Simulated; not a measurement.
# Ru2LaO6Ag3, r2SCAN: a self-consistent calculation at fixed positions

Program: an electronic-structure code (development build), plane waves with its own PAW datasets. The cell is a known structure type with other elements put in, then strained and with its atoms displaced. It was generated, and needn't be a real material.

## Input

Lengths are in Å, energies in eV and positions fractional. Keys for the starting density, mixing and convergence are left out.

```yaml
crystal:
  lattice:
    - [2.761866, 4.805835, -0.009722]
    - [2.804438, -4.830457, 0.004451]
    - [1.889373, 0.001525, -6.683459]
  atoms:
    - { symbol: Ru, position: [0.337555, 0.654139, 0.019432] }
    - { symbol: Ru, position: [0.668486, 0.351907, 0.01758] }
    - { symbol: La, position: [0.005611, 0.022424, 0.99546] }
    - { symbol: O, position: [0.386734, 0.406742, 0.864204] }
    - { symbol: O, position: [0.591652, 0.600333, 0.165108] }
    - { symbol: O, position: [0.728352, 0.103944, 0.832412] }
    - { symbol: O, position: [0.93528, 0.28036, 0.159063] }
    - { symbol: O, position: [0.262667, 0.940129, 0.153099] }
    - { symbol: O, position: [0.093736, 0.722479, 0.840511] }
    - { symbol: Ag, position: [0.837029, 0.187391, 0.496618] }
    - { symbol: Ag, position: [0.177874, 0.811555, 0.510518] }
    - { symbol: Ag, position: [0.493811, 0.493014, 0.512409] }
kpoints:
  mp_grid: { grid: [4, 4, 3], shift: [0.0, 0.0, 0.5] }
magnetization:
  spin_polarized: false
scf:
  occupations: { method: gaussian, width: 0.2672 }
  lower_state_search: "off"
hamiltonian:
  pseudopotentials: { kind: paw }
  xc: r2scan
basis:
  ecutwfc: 500
```

## Result

- Free energy: -44264.3147 eV per cell, -3688.6929 eV per atom (its zero depends on the PAW datasets)
- Energy extrapolated to zero smearing: -44264.1547 eV per cell
- Valence electrons: 136
- k-points at the start of the run: 26
- Spin: not polarised

Electrons near each atom are the smooth valence density's integral over a sphere (radii in Å: Ru 1.40, La 1.40, O 0.95, Ag 1.40). The spheres may overlap, only waves up to 11 Å⁻¹ are summed, and the values aren't ionic charges.

| Atom | Electrons |
|---|---|
| Ru 1 | 15.37 |
| Ru 2 | 15.19 |
| La 3 | 8.94 |
| O 4 | 5.78 |
| O 5 | 5.74 |
| O 6 | 5.64 |
| O 7 | 5.74 |
| O 8 | 5.69 |
| O 9 | 5.64 |
| Ag 10 | 17.89 |
| Ag 11 | 17.87 |
| Ag 12 | 17.86 |

Long-wave Fourier components of the smooth valence density, as its integral over the cell times exp(-iG·r), in electrons:

| h k l | d, Å | Re | Im |
|---|---|---|---|
| 0 0 1 | 6.682 | 4.00 | -1.21 |
| 1 -1 0 | 4.818 | -9.65 | 2.13 |
| 0 1 0 | 4.699 | -13.0 | -2.43 |
| 1 0 0 | 4.662 | -6.76 | -2.80 |
| 0 1 1 | 4.364 | -5.60 | 0.11 |
| 1 0 1 | 4.341 | -3.99 | 0.48 |
| 1 -1 1 | 3.913 | 0.40 | -0.80 |
| 1 -1 -1 | 3.902 | -0.79 | 0.24 |
| 0 1 -1 | 3.474 | -4.58 | -1.43 |
| 1 0 -1 | 3.455 | -6.86 | -1.04 |
| 0 0 2 | 3.341 | 54.5 | -7.62 |
| 0 1 2 | 3.093 | -7.14 | 1.89 |
| 1 0 2 | 3.087 | -7.57 | 1.35 |
| 1 -2 0 | 2.766 | -33.6 | 0.27 |

This state isn't known to be the ground state.
